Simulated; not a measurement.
# TbSb, r2SCAN: a self-consistent calculation at fixed positions

Program: an electronic-structure code (development build), plane waves with its own PAW datasets. The cell is a known structure type with other elements put in, then strained and with its atoms displaced. It was generated, and needn't be a real material.

## Input

Lengths are in Å, energies in eV and positions fractional. Keys for the starting density, mixing and convergence are left out.

```yaml
crystal:
  lattice:
    - [0.014935, 3.193672, 3.183766]
    - [3.194761, 0.031178, 3.167523]
    - [3.198097, 3.180764, 0.027842]
  atoms:
    - { symbol: Tb, position: [0.006872, 0.989902, 0.008906] }
    - { symbol: Sb, position: [0.50391, 0.509516, 0.490107] }
kpoints:
  mp_grid: { grid: [5, 5, 5], shift: [0.0, 0.5, 0.0] }
magnetization:
  spin_polarized: false
scf:
  occupations: { method: methfessel_paxton, width: 0.0375 }
hamiltonian:
  pseudopotentials: { kind: paw }
  xc: r2scan
basis:
  ecutwfc: 500
```

## Result

- Free energy: -16452.9790 eV per cell, -8226.4895 eV per atom (its zero depends on the PAW datasets)
- Energy extrapolated to zero smearing: -16452.9790 eV per cell
- Valence electrons: 34
- k-points at the start of the run: 63
- Spin: not polarised

Electrons near each atom are the smooth valence density's integral over a sphere (radii in Å: Tb 1.40, Sb 1.40). The spheres may overlap, only waves up to 11 Å⁻¹ are summed, and the values aren't ionic charges.

| Atom | Electrons |
|---|---|
| Tb 1 | 16.68 |
| Sb 2 | 13.28 |

Long-wave Fourier components of the smooth valence density, as its integral over the cell times exp(-iG·r), in electrons:

| h k l | d, Å | Re | Im |
|---|---|---|---|
| 1 1 1 | 3.694 | 2.78 | -0.24 |
| 1 0 0 | 3.671 | 2.77 | -0.31 |
| 0 0 1 | 3.650 | 2.77 | -1.39 |
| 0 1 0 | 3.645 | 2.77 | 1.46 |
| 0 1 1 | 3.189 | 21.4 | 0.12 |
| 1 0 1 | 3.171 | 21.3 | -0.83 |
| 1 1 0 | 3.162 | 21.2 | -0.55 |
| 1 1 2 | 2.255 | 15.5 | -0.55 |
| 2 1 1 | 2.255 | 15.5 | -1.01 |
| 1 2 1 | 2.249 | 15.5 | -0.29 |
| 1 -1 0 | 2.242 | 15.4 | -0.71 |
| 1 0 -1 | 2.241 | 15.4 | -0.46 |
| 0 1 -1 | 2.224 | 15.2 | 0.24 |
| 1 2 2 | 1.928 | 1.83 | -0.10 |

A later search on this cell and these settings reached a state 1.7 meV per atom lower, so the state above isn't the ground state.
